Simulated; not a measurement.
# Pb2Ni3S2, PBE: a self-consistent calculation at fixed positions

Program: an electronic-structure code (development build), plane waves with its own PAW datasets. The cell matches entry 9000048 of the Crystallography Open Database, at 1.027 times its volume per atom.

## Input

Lengths are in Å, energies in eV and positions fractional. Keys for the starting density, mixing and convergence are left out.

```yaml
crystal:
  lattice:
    - [2.812729, -1.623927, -4.593162]
    - [0.0, 3.247865, -4.593162]
    - [2.812729, 1.623927, 4.593162]
  atoms:
    - { symbol: Pb, position: [0.0, 0.0, 0.0] }
    - { symbol: Pb, position: [0.5, 0.5, 0.5] }
    - { symbol: Ni, position: [0.5, 0.0, 0.5] }
    - { symbol: Ni, position: [0.0, 0.5, 0.5] }
    - { symbol: Ni, position: [0.0, 0.0, 0.5] }
    - { symbol: S, position: [0.285, 0.285, 0.855] }
    - { symbol: S, position: [0.715, 0.715, 0.145] }
kpoints:
  mp_grid: { grid: [4, 4, 4], shift: [0.0, 0.0, 0.0] }
magnetization:
  spin_polarized: false
scf:
  occupations: { method: fermi_dirac, width: 0.0493 }
  lower_state_search: "off"
hamiltonian:
  pseudopotentials: { kind: paw }
  xc: pbe
basis:
  ecutwfc: 420
```

## Result

- Free energy: -43138.0002 eV per cell, -6162.5715 eV per atom (its zero depends on the PAW datasets)
- Energy extrapolated to zero smearing: -43137.9831 eV per cell
- Valence electrons: 94
- k-points at the start of the run: 13
- Spin: not polarised

Electrons near each atom are the smooth valence density's integral over a sphere (radii in Å: Pb 1.40, Ni 1.38, S 1.32). The spheres may overlap, only waves up to 11 Å⁻¹ are summed, and the values aren't ionic charges.

| Atom | Electrons |
|---|---|
| Pb 1 | 11.98 |
| Pb 2 | 12.01 |
| Ni 3 | 17.65 |
| Ni 4 | 17.65 |
| Ni 5 | 17.65 |
| S 6 | 5.36 |
| S 7 | 5.36 |

Long-wave Fourier components of the smooth valence density, as its integral over the cell times exp(-iG·r), in electrons:

| h k l | d, Å | Re | Im |
|---|---|---|---|
| 0 0 1 | 4.593 | -42.3 | 0.00 |
| 0 1 0 | 4.593 | 14.0 | 0.00 |
| 1 0 0 | 4.593 | 14.0 | 0.00 |
| 1 1 -1 | 4.593 | 14.0 | 0.00 |
| 1 0 -1 | 3.978 | -3.03 | 0.00 |
| 0 1 -1 | 3.978 | -3.03 | 0.00 |
| 1 1 0 | 3.978 | -3.03 | 0.00 |
| 0 1 1 | 2.813 | 3.63 | 0.00 |
| 1 0 1 | 2.813 | 3.63 | 0.00 |
| 1 1 -2 | 2.813 | 3.63 | 0.00 |
| 2 1 -1 | 2.813 | 5.27 | 0.00 |
| 1 2 -1 | 2.813 | 5.27 | 0.00 |
| 1 -1 0 | 2.813 | 5.27 | 0.00 |
| 1 1 1 | 2.399 | 9.00 | 0.00 |

This state isn't known to be the ground state.
